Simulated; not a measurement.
# O2, r2SCAN: a self-consistent calculation at fixed positions

Program: an electronic-structure code (development build), plane waves with its own PAW datasets. The system is an isolated atom, molecule or cluster in a periodic box.

## Input

Lengths are in Å, energies in eV and positions fractional. Keys for the starting density, mixing and convergence are left out.

```yaml
crystal:
  lattice:
    - [9.184274, 0.0, 0.0]
    - [0.0, 8.806481, 0.0]
    - [0.0, 0.0, 8.107115]
  atoms:
    - { symbol: O, position: [0.421509334, 0.458583108, 0.521753237], spin: 2.0 }
    - { symbol: O, position: [0.578490666, 0.541416892, 0.478246763], spin: 0.0 }
kpoints:
  mp_grid: { grid: [1, 1, 1], shift: [0.0, 0.0, 0.0] }
magnetization:
  spin_polarized: true
scf:
  occupations: { method: fermi_dirac }
hamiltonian:
  pseudopotentials: { kind: paw }
  xc: r2scan
basis:
  ecutwfc: 500
```

## Result

- Free energy: -1128.7245 eV per cell, -564.3623 eV per atom (its zero depends on the PAW datasets)
- Energy extrapolated to zero smearing: -1128.7245 eV per cell
- Valence electrons: 12
- k-points at the start of the run: 1
- Spin: collinear
- Total spin moment of the cell: about 2.0 μB

Electrons near each atom are the smooth valence density's integral over a sphere (radii in Å: O 0.95). The spheres may overlap, only waves up to 11 Å⁻¹ are summed, and the values aren't ionic charges. The spin moments are the program's own, from other spheres that don't overlap.

| Atom | Electrons | Spin moment, μB |
|---|---|---|
| O 1 | 5.14 | 0.81 |
| O 2 | 5.14 | 0.81 |

Long-wave Fourier components of the smooth valence density, as its integral over the cell times exp(-iG·r), in electrons:

| h k l | d, Å | Re | Im |
|---|---|---|---|
| 1 0 0 | 9.184 | -10.2 | 0.00 |
| 0 1 0 | 8.806 | -11.1 | 0.00 |
| 0 0 1 | 8.107 | -11.3 | 0.00 |
| 1 1 0 | 6.356 | 8.08 | 0.00 |
| 1 -1 0 | 6.356 | 10.7 | 0.00 |
| 1 0 1 | 6.078 | 10.2 | 0.00 |
| 1 0 -1 | 6.078 | 8.86 | 0.00 |
| 0 1 1 | 5.965 | 10.8 | 0.00 |
| 0 1 -1 | 5.965 | 10.0 | 0.00 |
| 1 1 1 | 5.002 | -8.56 | 0.00 |
| 1 1 -1 | 5.002 | -6.64 | 0.00 |
| 1 -1 1 | 5.002 | -10.4 | 0.00 |
| 1 -1 -1 | 5.002 | -9.75 | 0.00 |
| 2 0 0 | 4.592 | 5.68 | 0.00 |

This state isn't known to be the ground state.
